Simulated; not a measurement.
# Co8B2Y2, r2SCAN: a self-consistent calculation at fixed positions

Program: an electronic-structure code (development build), plane waves with its own PAW datasets. The cell is disordered. It was generated, and needn't be a real material.

## Input

Lengths are in Å, energies in eV and positions fractional. Keys for the starting density, mixing and convergence are left out.

```yaml
crystal:
  lattice:
    - [5.256559, -0.946067, -0.421453]
    - [-0.050762, 5.539288, -0.900343]
    - [-1.000995, 0.068788, 5.448667]
  atoms:
    - { symbol: Co, position: [0.13865, 0.65259, 0.080459] }
    - { symbol: Co, position: [0.766747, 0.299799, 0.883098] }
    - { symbol: B, position: [0.392496, 0.411793, 0.075334] }
    - { symbol: B, position: [0.992209, 0.799156, 0.669399] }
    - { symbol: "Y", position: [0.750034, 0.025566, 0.387524] }
    - { symbol: "Y", position: [0.540478, 0.661528, 0.681806] }
    - { symbol: Co, position: [0.052774, 0.45017, 0.670301] }
    - { symbol: Co, position: [0.841694, 0.573482, 0.309576] }
    - { symbol: Co, position: [0.255063, 0.98261, 0.4112] }
    - { symbol: Co, position: [0.15123, 0.337541, 0.29892] }
    - { symbol: Co, position: [0.413856, 0.056841, 0.952754] }
    - { symbol: Co, position: [0.958486, 0.98406, 0.000478] }
kpoints:
  mp_grid: { grid: [4, 4, 4], shift: [0.0, 0.0, 0.0] }
magnetization:
  spin_polarized: false
scf:
  occupations: { method: tetrahedron }
  lower_state_search: "off"
hamiltonian:
  pseudopotentials: { kind: paw }
  xc: r2scan
basis:
  ecutwfc: 500
```

## Result

- Free energy: -49078.1228 eV per cell, -4089.8436 eV per atom (its zero depends on the PAW datasets)
- Valence electrons: 164
- k-points at the start of the run: 36
- Spin: not polarised

Electrons near each atom are the smooth valence density's integral over a sphere (radii in Å: Co 1.39, B 1.15, Y 1.40). The spheres may overlap, only waves up to 11 Å⁻¹ are summed, and the values aren't ionic charges.

| Atom | Electrons |
|---|---|
| Co 1 | 17.23 |
| Co 2 | 16.92 |
| B 3 | 2.67 |
| B 4 | 2.94 |
| Y 5 | 9.26 |
| Y 6 | 9.10 |
| Co 7 | 17.19 |
| Co 8 | 17.08 |
| Co 9 | 16.83 |
| Co 10 | 17.34 |
| Co 11 | 16.78 |
| Co 12 | 17.21 |

Long-wave Fourier components of the smooth valence density, as its integral over the cell times exp(-iG·r), in electrons:

| h k l | d, Å | Re | Im |
|---|---|---|---|
| 0 1 0 | 5.421 | -2.35 | -8.38 |
| 0 0 1 | 5.249 | 15.2 | -13.1 |
| 1 0 0 | 5.055 | 36.6 | -11.2 |
| 1 0 -1 | 4.316 | 14.3 | 18.0 |
| 0 1 -1 | 4.208 | 5.67 | -2.34 |
| 1 -1 0 | 4.176 | -26.0 | -9.46 |
| 0 1 1 | 3.447 | 19.5 | -5.46 |
| 1 -1 -1 | 3.416 | -1.60 | 4.63 |
| 1 1 0 | 3.352 | -18.5 | -7.59 |
| 1 1 -1 | 3.339 | 20.1 | 7.21 |
| 1 0 1 | 3.208 | -12.6 | -8.01 |
| 1 -1 1 | 3.139 | -18.6 | -19.3 |
| 0 2 0 | 2.711 | 32.0 | -2.94 |
| 1 0 -2 | 2.665 | 6.39 | 0.70 |

This state isn't known to be the ground state.
